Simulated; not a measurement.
# Ta4Te4Se4Ga, PBE: a self-consistent calculation at fixed positions

Program: an electronic-structure code (development build), plane waves with its own PAW datasets. The cell is strained, with displaced atoms. It was generated, and needn't be a real material.

## Input

Lengths are in Å, energies in eV and positions fractional. Keys for the starting density, mixing and convergence are left out.

```yaml
crystal:
  lattice:
    - [-0.138958, 5.445174, 5.363673]
    - [5.555991, -0.253541, 5.478256]
    - [5.239202, 5.242967, 0.063248]
  atoms:
    - { symbol: Ta, position: [0.589782, 0.601105, 0.598671] }
    - { symbol: Ta, position: [0.193257, 0.601425, 0.603796] }
    - { symbol: Ta, position: [0.602763, 0.604189, 0.203132] }
    - { symbol: Ta, position: [0.597654, 0.208353, 0.593509] }
    - { symbol: Te, position: [0.851111, 0.866971, 0.857785] }
    - { symbol: Te, position: [0.41905, 0.866235, 0.855178] }
    - { symbol: Te, position: [0.86109, 0.864909, 0.416935] }
    - { symbol: Te, position: [0.873711, 0.400766, 0.869688] }
    - { symbol: Se, position: [0.379586, 0.353738, 0.365581] }
    - { symbol: Se, position: [0.902883, 0.353385, 0.379579] }
    - { symbol: Se, position: [0.3736, 0.362672, 0.895327] }
    - { symbol: Se, position: [0.372991, 0.898468, 0.348737] }
    - { symbol: Ga, position: [0.992045, 0.99747, 0.991118] }
kpoints:
  mp_grid: { grid: [3, 3, 3], shift: [0.5, 0.0, 0.0] }
magnetization:
  spin_polarized: false
scf:
  occupations: { method: fermi_dirac }
  lower_state_search: "off"
hamiltonian:
  pseudopotentials: { kind: paw }
  xc: pbe
basis:
  ecutwfc: 420
```

## Result

- Free energy: -93315.0527 eV per cell, -7178.0810 eV per atom (its zero depends on the PAW datasets)
- Energy extrapolated to zero smearing: -93314.9567 eV per cell
- Valence electrons: 193
- k-points at the start of the run: 14
- Spin: not polarised

Electrons near each atom are the smooth valence density's integral over a sphere (radii in Å: Ta 1.40, Te 1.40, Se 1.40, Ga 1.40). The spheres may overlap, only waves up to 11 Å⁻¹ are summed, and the values aren't ionic charges.

| Atom | Electrons |
|---|---|
| Ta 1 | 11.23 |
| Ta 2 | 11.15 |
| Ta 3 | 11.27 |
| Ta 4 | 11.29 |
| Te 5 | 14.30 |
| Te 6 | 14.22 |
| Te 7 | 14.25 |
| Te 8 | 14.24 |
| Se 9 | 15.15 |
| Se 10 | 15.12 |
| Se 11 | 15.22 |
| Se 12 | 15.15 |
| Ga 13 | 12.12 |

Long-wave Fourier components of the smooth valence density, as its integral over the cell times exp(-iG·r), in electrons:

| h k l | d, Å | Re | Im |
|---|---|---|---|
| 0 1 0 | 6.543 | -10.7 | 6.95 |
| 1 0 0 | 6.362 | -15.5 | 11.7 |
| 1 1 1 | 6.155 | -16.7 | -9.70 |
| 0 0 1 | 6.059 | -14.0 | 10.2 |
| 1 0 1 | 5.457 | 9.82 | 1.64 |
| 0 1 1 | 5.451 | 10.9 | 0.17 |
| 1 1 0 | 5.387 | 9.52 | 0.73 |
| 1 -1 0 | 4.027 | 15.0 | 2.41 |
| 1 2 1 | 3.895 | 15.5 | -2.20 |
| 0 1 -1 | 3.848 | 15.1 | 1.63 |
| 2 1 1 | 3.819 | 15.9 | -0.96 |
| 1 0 -1 | 3.771 | 14.5 | -2.42 |
| 1 1 2 | 3.706 | 15.6 | 1.53 |
| 0 2 1 | 3.394 | 18.5 | 10.0 |

This state isn't known to be the ground state.
